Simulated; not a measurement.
# Hg2I2, r2SCAN with spin-orbit coupling: a self-consistent calculation at fixed positions

Program: an electronic-structure code (development build), plane waves with its own PAW datasets. The cell is strained, with displaced atoms. It was generated, and needn't be a real material.

## Input

Lengths are in Å, energies in eV and positions fractional. Keys for the starting density, mixing and convergence are left out.

```yaml
crystal:
  lattice:
    - [-0.022966, 4.765993, -0.184576]
    - [4.922372, -0.022966, -0.032297]
    - [2.487784, 2.589147, -5.935291]
  atoms:
    - { symbol: Hg, position: [0.11541, 0.042456, 0.822549] }
    - { symbol: Hg, position: [0.906164, 0.879119, 0.20962] }
    - { symbol: I, position: [0.341021, 0.349155, 0.319422] }
    - { symbol: I, position: [0.729835, 0.617204, 0.695067] }
kpoints:
  mp_grid: { grid: [4, 4, 3], shift: [0.0, 0.5, 0.0] }
magnetization:
  noncollinear: true
  spin_orbit: true
scf:
  occupations: { method: fermi_dirac }
hamiltonian:
  pseudopotentials: { kind: paw_fr }
  xc: r2scan
basis:
  ecutwfc: 500
```

## Result

- Free energy: -42637.8955 eV per cell, -10659.4739 eV per atom (its zero depends on the PAW datasets)
- Energy extrapolated to zero smearing: -42637.8955 eV per cell
- Valence electrons: 74
- k-points at the start of the run: 24
- Spin: spinor wavefunctions, with every site's spin moment under 0.01 μB

Electrons near each atom are the smooth valence density's integral over a sphere (radii in Å: Hg 1.40, I 1.40). The spheres may overlap, only waves up to 11 Å⁻¹ are summed, and the values aren't ionic charges.

| Atom | Electrons |
|---|---|
| Hg 1 | 18.75 |
| Hg 2 | 18.76 |
| I 3 | 15.08 |
| I 4 | 15.08 |

Long-wave Fourier components of the smooth valence density, as the integral over the cell of the density times exp(-iG·r), in electrons:

| h k l | d, Å | Re | Im |
|---|---|---|---|
| 0 0 1 | 5.814 | 0.96 | -0.73 |
| 0 1 1 | 4.555 | 12.6 | 2.84 |
| 1 0 1 | 4.524 | 7.86 | 0.62 |
| 0 1 0 | 4.511 | 9.45 | 4.90 |
| 1 0 0 | 4.289 | 16.0 | 0.26 |
| 1 -1 0 | 3.438 | 45.8 | -15.2 |
| 1 1 1 | 3.403 | 49.2 | -1.47 |
| 1 0 2 | 3.123 | 13.2 | -4.52 |
| 0 1 2 | 3.065 | 12.1 | -0.08 |
| 0 1 -1 | 3.025 | 15.5 | 1.60 |
| 1 1 2 | 3.022 | 2.07 | 1.02 |
| 1 -1 1 | 3.020 | 10.8 | -4.78 |
| 0 0 2 | 2.907 | -31.9 | 4.95 |
| 1 -1 -1 | 2.902 | -8.01 | 2.71 |

This state isn't known to be the ground state.
